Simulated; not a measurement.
# O4In2Ag2, PBE: a self-consistent calculation at fixed positions

Program: an electronic-structure code (development build), plane waves with its own PAW datasets. The cell matches entry 1509396 of the Crystallography Open Database, at 1.024 times its volume per atom.

## Input

Lengths are in Å, energies in eV and positions fractional. Keys for the starting density, mixing and convergence are left out.

```yaml
crystal:
  lattice:
    - [1.689577, 2.926429, 0.0]
    - [-1.689577, 2.926429, 0.0]
    - [0.0, 0.0, 12.793012]
  atoms:
    - { symbol: O, position: [0.3333, 0.3334, 0.0851] }
    - { symbol: O, position: [0.6666, 0.6667, 0.5851] }
    - { symbol: O, position: [0.3333, 0.3334, 0.4149] }
    - { symbol: O, position: [0.6667, 0.6667, 0.9149] }
    - { symbol: In, position: [0.0, 0.0, 0.0] }
    - { symbol: In, position: [0.0, 0.0, 0.5] }
    - { symbol: Ag, position: [0.3333, 0.3334, 0.25] }
    - { symbol: Ag, position: [0.6666, 0.6667, 0.75] }
kpoints:
  mp_grid: { grid: [6, 6, 2], shift: [0.0, 0.0, 0.0] }
magnetization:
  spin_polarized: false
scf:
  occupations: { method: fermi_dirac, width: 0.0311 }
  lower_state_search: "off"
hamiltonian:
  pseudopotentials: { kind: paw }
  xc: pbe
basis:
  ecutwfc: 420
```

## Result

- Free energy: -28644.8868 eV per cell, -3580.6109 eV per atom (its zero depends on the PAW datasets)
- Energy extrapolated to zero smearing: -28644.8861 eV per cell
- Valence electrons: 88
- k-points at the start of the run: 40
- Spin: not polarised

Electrons near each atom are the smooth valence density's integral over a sphere (radii in Å: O 0.95, In 1.40, Ag 1.40). The spheres may overlap, only waves up to 11 Å⁻¹ are summed, and the values aren't ionic charges.

| Atom | Electrons |
|---|---|
| O 1 | 5.63 |
| O 2 | 5.63 |
| O 3 | 5.63 |
| O 4 | 5.63 |
| In 5 | 11.48 |
| In 6 | 11.49 |
| Ag 7 | 18.02 |
| Ag 8 | 18.02 |

Long-wave Fourier components of the smooth valence density, as the integral over the cell of the density times exp(-iG·r), in electrons:

| h k l | d, Å | Re | Im |
|---|---|---|---|
| 0 0 2 | 6.396 | -1.09 | 0.00 |
| 0 0 4 | 3.198 | 32.3 | 0.00 |
| 0 1 0 | 2.926 | -6.51 | 0.01 |
| 1 0 0 | 2.926 | -6.51 | -0.01 |
| 1 1 0 | 2.926 | -6.50 | 0.00 |
| 0 1 1 | 2.853 | -28.6 | 0.01 |
| 0 1 -1 | 2.853 | 28.6 | -0.01 |
| 1 0 1 | 2.853 | -28.6 | -0.01 |
| 1 0 -1 | 2.853 | 28.6 | 0.01 |
| 1 1 1 | 2.853 | 28.6 | 0.00 |
| 1 1 -1 | 2.853 | -28.7 | 0.00 |
| 0 1 2 | 2.661 | 21.0 | 0.00 |
| 0 1 -2 | 2.661 | 21.0 | 0.00 |
| 1 0 2 | 2.661 | 21.0 | 0.00 |

This state isn't known to be the ground state.
